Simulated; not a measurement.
# Mo4Ni16, a composed functional: a self-consistent calculation at fixed positions

Program: an electronic-structure code (development build), plane waves with its own PAW datasets. The cell is disordered. It was generated, and needn't be a real material.

## Input

Lengths are in Å, energies in eV and positions fractional. Keys for the starting density, mixing and convergence are left out.

```yaml
crystal:
  lattice:
    - [6.208763, 0.073785, 0.629919]
    - [1.597103, 6.444804, 0.561568]
    - [-0.363986, -1.13641, 5.755712]
  atoms:
    - { symbol: Mo, position: [0.012916, 0.764755, 0.945221] }
    - { symbol: Mo, position: [0.785402, 0.471089, 0.609842] }
    - { symbol: Mo, position: [0.165183, 0.300212, 0.371254] }
    - { symbol: Mo, position: [0.558051, 0.827443, 0.512069] }
    - { symbol: Ni, position: [0.661953, 0.957631, 0.181448] }
    - { symbol: Ni, position: [0.704832, 0.305817, 0.998337] }
    - { symbol: Ni, position: [0.699961, 0.003037, 0.816978] }
    - { symbol: Ni, position: [0.349707, 0.534988, 0.099891] }
    - { symbol: Ni, position: [0.027102, 0.905398, 0.515594] }
    - { symbol: Ni, position: [0.696, 0.637595, 0.007359] }
    - { symbol: Ni, position: [0.286669, 0.880198, 0.232075] }
    - { symbol: Ni, position: [0.361283, 0.113813, 0.021409] }
    - { symbol: Ni, position: [0.948617, 0.090741, 0.191018] }
    - { symbol: Ni, position: [0.90695, 0.665314, 0.303864] }
    - { symbol: Ni, position: [0.38196, 0.780174, 0.85964] }
    - { symbol: Ni, position: [0.236462, 0.095297, 0.677626] }
    - { symbol: Ni, position: [0.306991, 0.615817, 0.477813] }
    - { symbol: Ni, position: [0.549548, 0.292231, 0.337381] }
    - { symbol: Ni, position: [0.23042, 0.436861, 0.744575] }
    - { symbol: Ni, position: [0.015711, 0.399835, 0.026088] }
kpoints:
  mp_grid: { grid: [3, 3, 3], shift: [0.0, 0.5, 0.0] }
magnetization:
  spin_polarized: false
scf:
  occupations: { method: fermi_dirac }
  lower_state_search: "off"
hamiltonian:
  pseudopotentials: { kind: paw }
  xc: { exchange: { rpw86: 0.68, pbe: 0.32 }, correlation: pbe }
basis:
  ecutwfc: 420
```

## Result

- Free energy: -113656.3749 eV per cell, -5682.8187 eV per atom (its zero depends on the PAW datasets)
- Energy extrapolated to zero smearing: -113655.9910 eV per cell
- Valence electrons: 344
- k-points at the start of the run: 14
- Spin: not polarised

Electrons near each atom are the smooth valence density's integral over a sphere (radii in Å: Mo 1.40, Ni 1.38). The spheres may overlap, only waves up to 11 Å⁻¹ are summed, and the values aren't ionic charges.

| Atom | Electrons |
|---|---|
| Mo 1 | 13.07 |
| Mo 2 | 12.68 |
| Mo 3 | 13.13 |
| Mo 4 | 13.10 |
| Ni 5 | 18.70 |
| Ni 6 | 18.31 |
| Ni 7 | 18.22 |
| Ni 8 | 18.27 |
| Ni 9 | 18.08 |
| Ni 10 | 18.60 |
| Ni 11 | 18.54 |
| Ni 12 | 18.38 |
| Ni 13 | 18.36 |
| Ni 14 | 18.51 |
| Ni 15 | 18.43 |
| Ni 16 | 18.22 |
| Ni 17 | 18.43 |
| Ni 18 | 18.10 |
| Ni 19 | 18.34 |
| Ni 20 | 18.60 |

Long-wave Fourier components of the smooth valence density, as the integral over the cell of the density times exp(-iG·r), in electrons:

| h k l | d, Å | Re | Im |
|---|---|---|---|
| 0 1 0 | 6.380 | 6.54 | 14.7 |
| 1 0 0 | 6.015 | -6.83 | -21.0 |
| 0 0 1 | 5.822 | 38.6 | -29.5 |
| 1 1 0 | 5.102 | -4.55 | 4.58 |
| 0 1 -1 | 4.617 | -2.39 | -9.11 |
| 1 0 1 | 4.335 | 1.92 | 18.5 |
| 1 0 -1 | 4.047 | -27.0 | 29.2 |
| 0 1 1 | 4.042 | -4.40 | -15.6 |
| 1 1 -1 | 3.932 | -25.2 | 4.29 |
| 1 -1 0 | 3.893 | -6.82 | 10.2 |
| 1 1 1 | 3.749 | -2.59 | -22.6 |
| 1 -1 1 | 3.442 | -34.0 | 9.21 |
| 0 2 0 | 3.190 | 17.1 | 8.50 |
| 1 2 0 | 3.189 | 5.89 | 0.47 |

This state isn't known to be the ground state. Spin polarisation was switched off, and a magnetic state may lie much lower.
